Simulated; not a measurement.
# O6Zn6Te, PBE: a self-consistent calculation at fixed positions

Program: an electronic-structure code (development build), plane waves with its own PAW datasets. The cell is a known structure type with other elements put in, then strained and with its atoms displaced. It was generated, and needn't be a real material.

## Input

Lengths are in Å, energies in eV and positions fractional. Keys for the starting density, mixing and convergence are left out.

```yaml
crystal:
  lattice:
    - [4.12474, 2.38653, 2.685072]
    - [-4.121077, 2.388963, 2.67729]
    - [0.003939, -4.764543, 2.671479]
  atoms:
    - { symbol: O, position: [0.268166, 0.971615, 0.113443] }
    - { symbol: O, position: [0.110541, 0.280949, 0.953207] }
    - { symbol: O, position: [0.940549, 0.103475, 0.284779] }
    - { symbol: O, position: [0.722904, 0.050116, 0.886707] }
    - { symbol: O, position: [0.866488, 0.705299, 0.044594] }
    - { symbol: O, position: [0.056276, 0.872717, 0.726148] }
    - { symbol: Zn, position: [0.174416, 0.264777, 0.582377] }
    - { symbol: Zn, position: [0.559702, 0.157539, 0.283521] }
    - { symbol: Zn, position: [0.264623, 0.566392, 0.135205] }
    - { symbol: Zn, position: [0.86329, 0.718153, 0.42406] }
    - { symbol: Zn, position: [0.438579, 0.849392, 0.720004] }
    - { symbol: Zn, position: [0.719774, 0.446217, 0.837564] }
    - { symbol: Te, position: [0.009301, 0.006249, 0.988924] }
kpoints:
  mp_grid: { grid: [4, 4, 4], shift: [0.5, 0.0, 0.5] }
magnetization:
  spin_polarized: false
scf:
  occupations: { method: fermi_dirac }
  lower_state_search: "off"
hamiltonian:
  pseudopotentials: { kind: paw }
  xc: pbe
basis:
  ecutwfc: 420
```

## Result

- Free energy: -30276.6993 eV per cell, -2328.9769 eV per atom (its zero depends on the PAW datasets)
- Energy extrapolated to zero smearing: -30276.6498 eV per cell
- Valence electrons: 124
- k-points at the start of the run: 32
- Spin: not polarised

Electrons near each atom are the smooth valence density's integral over a sphere (radii in Å: O 0.95, Zn 1.40, Te 1.40). The spheres may overlap, only waves up to 11 Å⁻¹ are summed, and the values aren't ionic charges.

| Atom | Electrons |
|---|---|
| O 1 | 6.33 |
| O 2 | 6.28 |
| O 3 | 5.98 |
| O 4 | 6.11 |
| O 5 | 6.01 |
| O 6 | 6.21 |
| Zn 7 | 11.35 |
| Zn 8 | 11.50 |
| Zn 9 | 11.66 |
| Zn 10 | 11.51 |
| Zn 11 | 11.55 |
| Zn 12 | 11.82 |
| Te 13 | 20.45 |

Long-wave Fourier components of the smooth valence density, as its integral over the cell times exp(-iG·r), in electrons:

| h k l | d, Å | Re | Im |
|---|---|---|---|
| 1 0 0 | 5.346 | 18.6 | -1.75 |
| 0 1 0 | 5.338 | 18.4 | -0.40 |
| 0 0 1 | 5.335 | 19.4 | 2.49 |
| 0 1 -1 | 4.129 | 8.09 | 0.20 |
| 1 0 -1 | 4.127 | 10.0 | -0.03 |
| 1 -1 0 | 4.123 | 11.1 | -4.03 |
| 1 1 0 | 3.506 | 1.13 | -0.05 |
| 1 0 1 | 3.502 | 5.99 | -1.44 |
| 0 1 1 | 3.497 | 1.64 | 0.16 |
| 1 1 -1 | 3.270 | -3.42 | -2.54 |
| 1 -1 1 | 3.265 | -1.03 | 4.20 |
| 1 -1 -1 | 3.260 | 1.32 | 1.17 |
| 1 1 1 | 2.678 | 40.5 | -1.27 |
| 2 0 0 | 2.673 | -2.51 | -1.19 |

This state isn't known to be the ground state.
